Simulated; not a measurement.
# Al4I2La4, PBE: a self-consistent calculation at fixed positions

Program: an electronic-structure code (development build), plane waves with its own PAW datasets. The cell is strained, with displaced atoms. It was generated, and needn't be a real material.

## Input

Lengths are in Å, energies in eV and positions fractional. Keys for the starting density, mixing and convergence are left out.

```yaml
crystal:
  lattice:
    - [4.344926, -0.000759, -0.003284]
    - [-2.173121, 3.805689, -0.008182]
    - [-0.013226, -0.045682, 17.557303]
  atoms:
    - { symbol: Al, position: [0.679835, 0.35993, 0.000589] }
    - { symbol: Al, position: [0.229731, 0.643371, 0.513129] }
    - { symbol: Al, position: [0.660652, 0.313791, 0.484276] }
    - { symbol: Al, position: [0.288392, 0.571911, 0.001697] }
    - { symbol: I, position: [0.330358, 0.604008, 0.247889] }
    - { symbol: I, position: [0.686789, 0.398532, 0.747269] }
    - { symbol: La, position: [0.967233, 0.903956, 0.118372] }
    - { symbol: La, position: [0.959779, 0.907774, 0.618046] }
    - { symbol: La, position: [0.010388, 0.003149, 0.382337] }
    - { symbol: La, position: [0.955215, 0.002219, 0.880099] }
kpoints:
  mp_grid: { grid: [5, 5, 1], shift: [0.0, 0.0, 0.5] }
magnetization:
  spin_polarized: false
scf:
  occupations: { method: fermi_dirac }
  lower_state_search: "off"
hamiltonian:
  pseudopotentials: { kind: paw }
  xc: pbe
basis:
  ecutwfc: 420
```

## Result

- Free energy: -42181.7118 eV per cell, -4218.1712 eV per atom (its zero depends on the PAW datasets)
- Energy extrapolated to zero smearing: -42181.5959 eV per cell
- Valence electrons: 90
- k-points at the start of the run: 13
- Spin: not polarised

Electrons near each atom are the smooth valence density's integral over a sphere (radii in Å: Al 1.40, I 1.40, La 1.40). The spheres may overlap, only waves up to 11 Å⁻¹ are summed, and the values aren't ionic charges.

| Atom | Electrons |
|---|---|
| Al 1 | 2.37 |
| Al 2 | 2.38 |
| Al 3 | 2.33 |
| Al 4 | 2.35 |
| I 5 | 15.14 |
| I 6 | 15.17 |
| La 7 | 8.24 |
| La 8 | 8.28 |
| La 9 | 8.24 |
| La 10 | 8.22 |

Long-wave Fourier components of the smooth valence density, as the integral over the cell of the density times exp(-iG·r), in electrons:

| h k l | d, Å | Re | Im |
|---|---|---|---|
| 0 0 1 | 17.557 | -0.16 | 0.00 |
| 0 0 2 | 8.779 | -18.1 | -0.95 |
| 0 0 3 | 5.852 | 0.03 | -0.36 |
| 0 0 4 | 4.389 | 5.75 | 1.41 |
| 0 1 0 | 3.805 | -1.80 | 5.72 |
| 1 -1 0 | 3.774 | 14.2 | -2.65 |
| 1 0 0 | 3.773 | 10.1 | 4.05 |
| 0 1 -1 | 3.723 | -14.7 | 0.15 |
| 0 1 1 | 3.715 | 13.4 | 0.03 |
| 1 0 -1 | 3.692 | 22.0 | -0.20 |
| 1 -1 1 | 3.691 | 22.1 | 0.76 |
| 1 -1 -1 | 3.689 | -20.9 | 2.93 |
| 1 0 1 | 3.686 | -22.9 | 2.08 |
| 0 0 5 | 3.511 | 0.20 | -0.41 |

This state isn't known to be the ground state.
